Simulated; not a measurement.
# KF3V, r2SCAN0: a self-consistent calculation at fixed positions

Program: an electronic-structure code (development build), plane waves with its own PAW datasets. The cell is a known structure type with other elements put in, at an estimated volume. It was generated, and needn't be a real material.

## Input

Lengths are in Å, energies in eV and positions fractional. Keys for the starting density, mixing and convergence are left out.

```yaml
crystal:
  lattice:
    - [4.155384, 0.0, 0.0]
    - [0.0, 4.155384, 0.0]
    - [0.0, 0.0, 4.155384]
  atoms:
    - { symbol: K, position: [0.0, 0.0, 0.0], spin: 0.0 }
    - { symbol: F, position: [0.0, 0.5, 0.5], spin: 0.0 }
    - { symbol: F, position: [0.5, 0.0, 0.5], spin: 0.0 }
    - { symbol: F, position: [0.5, 0.5, 0.0], spin: 0.0 }
    - { symbol: V, position: [0.5, 0.5, 0.5], spin: 2.0 }
kpoints:
  mp_grid: { grid: [3, 3, 3], shift: [0, 0, 0] }
magnetization:
  spin_polarized: true
scf:
  occupations: { method: fermi_dirac }
hamiltonian:
  pseudopotentials: { kind: paw }
  xc: r2scan0
basis:
  ecutwfc: 500
```

## Result

The hybrid ran on the mesh above. Its free energy and density were then corrected to a 4×4×4 mesh, by adding the change that an r2SCAN run showed between the two meshes.

- Free energy: -6893.5790 eV per cell, -1378.7158 eV per atom (its zero depends on the PAW datasets)
- Valence electrons: 43
- k-points at the start of the run: 4
- Spin: collinear
- Total spin moment of the cell: about 3.0 μB

Electrons near each atom are the smooth valence density's integral over a sphere (radii in Å: K 1.40, F 0.96, V 1.40). The spheres may overlap, only waves up to 11 Å⁻¹ are summed, and the values aren't ionic charges. The spin moments are the program's own, from other spheres that don't overlap.

| Atom | Electrons | Spin moment, μB |
|---|---|---|
| K 1 | 7.82 | 0.00 |
| F 2 | 6.79 | 0.03 |
| F 3 | 6.79 | 0.03 |
| F 4 | 6.79 | 0.03 |
| V 5 | 12.25 | 2.30 |

Long-wave Fourier components of the smooth valence density, as its integral over the cell times exp(-iG·r), in electrons:

| h k l | d, Å | Re | Im |
|---|---|---|---|
| 0 0 1 | 4.155 | -9.89 | 0.00 |
| 0 1 0 | 4.155 | -9.89 | 0.00 |
| 1 0 0 | 4.155 | -9.89 | 0.00 |
| 0 1 1 | 2.938 | 7.72 | 0.00 |
| 0 1 -1 | 2.938 | 7.72 | 0.00 |
| 1 0 1 | 2.938 | 7.72 | 0.00 |
| 1 0 -1 | 2.938 | 7.72 | 0.00 |
| 1 1 0 | 2.938 | 7.72 | 0.00 |
| 1 -1 0 | 2.938 | 7.72 | 0.00 |
| 1 1 1 | 2.399 | 11.2 | 0.00 |
| 1 1 -1 | 2.399 | 11.2 | 0.00 |
| 1 -1 1 | 2.399 | 11.2 | 0.00 |
| 1 -1 -1 | 2.399 | 11.2 | 0.00 |
| 0 0 2 | 2.078 | 21.8 | 0.00 |

This state isn't known to be the ground state. A hybrid can settle in a wrong state on a partly filled d or f shell, so these values are doubtful.
